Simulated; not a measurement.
# Na4AgSb2, PBE: a self-consistent calculation at fixed positions

Program: an electronic-structure code (development build), plane waves with its own PAW datasets. The cell is a crystal's, with a point defect. It was generated, and needn't be a real material.

## Input

Lengths are in Å, energies in eV and positions fractional. Keys for the starting density, mixing and convergence are left out.

```yaml
crystal:
  lattice:
    - [4.605239, 3.912665, 0.004464]
    - [4.604547, -3.911852, -0.003373]
    - [-0.000678, -0.005725, -5.708352]
  atoms:
    - { symbol: Na, position: [0.700475, 0.972123, 0.780707] }
    - { symbol: Na, position: [0.31558, 0.029106, 0.200741] }
    - { symbol: Na, position: [0.000687, 0.71101, 0.238385] }
    - { symbol: Na, position: [0.998365, 0.385261, 0.784755] }
    - { symbol: Ag, position: [0.481292, 0.508761, 0.489959] }
    - { symbol: Sb, position: [0.197207, 0.761434, 0.732125] }
    - { symbol: Sb, position: [0.795969, 0.194703, 0.277427] }
kpoints:
  mp_grid: { grid: [3, 3, 3], shift: [0.0, 0.0, 0.0] }
magnetization:
  spin_polarized: false
scf:
  occupations: { method: fermi_dirac, width: 0.0409 }
  lower_state_search: "off"
hamiltonian:
  pseudopotentials: { kind: paw }
  xc: pbe
basis:
  ecutwfc: 420
```

## Result

- Free energy: -26506.6541 eV per cell, -3786.6649 eV per atom (its zero depends on the PAW datasets)
- Energy extrapolated to zero smearing: -26506.6444 eV per cell
- Valence electrons: 85
- k-points at the start of the run: 14
- Spin: not polarised

Electrons near each atom are the smooth valence density's integral over a sphere (radii in Å: Na 1.40, Ag 1.40, Sb 1.40). The spheres may overlap, only waves up to 11 Å⁻¹ are summed, and the values aren't ionic charges.

| Atom | Electrons |
|---|---|
| Na 1 | 8.25 |
| Na 2 | 8.24 |
| Na 3 | 8.30 |
| Na 4 | 8.30 |
| Ag 5 | 18.08 |
| Sb 6 | 13.20 |
| Sb 7 | 13.11 |

Long-wave Fourier components of the smooth valence density, as its integral over the cell times exp(-iG·r), in electrons:

| h k l | d, Å | Re | Im |
|---|---|---|---|
| 1 0 0 | 5.963 | 1.51 | -1.49 |
| 0 1 0 | 5.963 | -3.74 | 4.12 |
| 0 0 1 | 5.708 | -14.1 | -0.90 |
| 1 1 0 | 4.605 | 23.6 | 7.46 |
| 1 0 -1 | 4.127 | 7.40 | -1.45 |
| 0 1 1 | 4.126 | 4.66 | -6.40 |
| 0 1 -1 | 4.120 | 28.5 | 4.44 |
| 1 0 1 | 4.120 | 22.2 | 2.29 |
| 1 -1 0 | 3.912 | -14.0 | 2.54 |
| 1 1 -1 | 3.584 | -17.7 | 1.64 |
| 1 1 1 | 3.584 | -22.1 | -6.44 |
| 1 -1 -1 | 3.230 | 1.85 | 1.72 |
| 1 -1 1 | 3.224 | -27.1 | -7.87 |
| 2 0 0 | 2.982 | 1.44 | 3.38 |

This state isn't known to be the ground state.
